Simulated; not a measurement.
# Ge6Mn6O6, PBE +U: a self-consistent calculation at fixed positions

Program: an electronic-structure code (development build), plane waves with its own PAW datasets. The cell is a known structure type with other elements put in, at an estimated volume. It was generated, and needn't be a real material.

## Input

Lengths are in Å, energies in eV and positions fractional. Keys for the starting density, mixing and convergence are left out.

```yaml
crystal:
  lattice:
    - [3.05027951, 5.2832358, 0.0]
    - [-6.10055902, 10.5664716, 0.0]
    - [0.0, 0.0, 3.64022931]
  atoms:
    - { symbol: Ge, position: [0.3333, 0.1667, 0.0], spin: 0.0 }
    - { symbol: Ge, position: [0.3333, 0.6667, 0.0], spin: 0.0 }
    - { symbol: Ge, position: [0.6667, 0.3333, 0.0], spin: 0.0 }
    - { symbol: Ge, position: [0.6667, 0.8333, 0.0], spin: 0.0 }
    - { symbol: Mn, position: [0.2328, 0.3836, 0.0], spin: -4.5 }
    - { symbol: Mn, position: [0.2328, 0.8836, 0.0], spin: -4.5 }
    - { symbol: Mn, position: [0.7672, 0.0, 0.0], spin: 4.5 }
    - { symbol: Mn, position: [0.7672, 0.5, 0.0], spin: 4.5 }
    - { symbol: Mn, position: [0.0, 0.1164, 0.0], spin: -4.5 }
    - { symbol: Mn, position: [0.0, 0.6164, 0.0], spin: 4.5 }
    - { symbol: Ge, position: [0.0, 0.0, 0.5], spin: 0.0 }
    - { symbol: Ge, position: [0.0, 0.5, 0.5], spin: 0.0 }
    - { symbol: O, position: [0.5817, 0.20915, 0.5], spin: 0.0 }
    - { symbol: O, position: [0.5817, 0.70915, 0.5], spin: 0.0 }
    - { symbol: O, position: [0.4183, 0.0, 0.5], spin: 0.0 }
    - { symbol: O, position: [0.4183, 0.5, 0.5], spin: 0.0 }
    - { symbol: O, position: [0.0, 0.29085, 0.5], spin: 0.0 }
    - { symbol: O, position: [0.0, 0.79085, 0.5], spin: 0.0 }
kpoints:
  mp_grid: { grid: [4, 2, 5], shift: [0.0, 0.5, 0.0] }
magnetization:
  spin_polarized: true
scf:
  occupations: { method: fermi_dirac, width: 0.0271 }
hamiltonian:
  pseudopotentials: { kind: paw }
  xc: pbe
  hubbard:
    projectors: all-electron-ortho-atomic
    sites: [{ species: Mn, l: d, u_eff: 3.06 }]
basis:
  ecutwfc: 420
```

## Result

- Free energy: -52535.2684 eV per cell, -2918.6260 eV per atom (its zero depends on the PAW datasets)
- Energy extrapolated to zero smearing: -52535.2587 eV per cell
- Valence electrons: 210
- k-points at the start of the run: 12
- Spin: collinear

Electrons near each atom are the smooth valence density's integral over a sphere (radii in Å: Ge 1.40, Mn 1.40, O 0.95). The spheres may overlap, only waves up to 11 Å⁻¹ are summed, and the values aren't ionic charges. The spin moments are the program's own, from other spheres that don't overlap.

| Atom | Electrons | Spin moment, μB |
|---|---|---|
| Ge 1 | 12.82 | 0.04 |
| Ge 2 | 12.82 | -0.05 |
| Ge 3 | 12.82 | 0.04 |
| Ge 4 | 12.82 | -0.05 |
| Mn 5 | 14.72 | -3.36 |
| Mn 6 | 14.74 | -3.29 |
| Mn 7 | 14.72 | 3.34 |
| Mn 8 | 14.75 | 3.20 |
| Mn 9 | 14.75 | -3.23 |
| Mn 10 | 14.76 | 3.19 |
| Ge 11 | 13.69 | 0.07 |
| Ge 12 | 13.68 | -0.08 |
| O 13 | 5.40 | -0.01 |
| O 14 | 5.40 | 0.07 |
| O 15 | 5.40 | -0.05 |
| O 16 | 5.40 | -0.03 |
| O 17 | 5.40 | 0.03 |
| O 18 | 5.40 | -0.07 |

Long-wave Fourier components of the smooth valence density, as its integral over the cell times exp(-iG·r), in electrons:

| h k l | d, Å | Re | Im |
|---|---|---|---|
| 1 1 0 | 6.101 | 0.00 | -0.02 |
| 0 2 0 | 5.283 | 23.8 | -0.04 |
| 1 0 0 | 5.283 | 23.9 | 0.00 |
| 1 2 0 | 5.283 | 23.8 | -0.02 |
| 1 -1 0 | 3.994 | 0.00 | -0.03 |
| 0 0 1 | 3.640 | 60.8 | 0.00 |
| 0 3 0 | 3.522 | 0.01 | 0.02 |
| 1 -2 0 | 3.050 | 31.6 | 20.7 |
| 1 4 0 | 3.050 | 31.5 | 20.6 |
| 2 2 0 | 3.050 | 31.6 | -20.7 |
| 0 2 1 | 2.998 | -6.49 | -0.03 |
| 0 2 -1 | 2.998 | -6.49 | -0.03 |
| 1 0 1 | 2.998 | -6.45 | 0.00 |
| 1 0 -1 | 2.998 | -6.45 | 0.00 |

A later search on this cell and these settings reached a state 5.2 meV per atom lower, so the state above isn't the ground state.
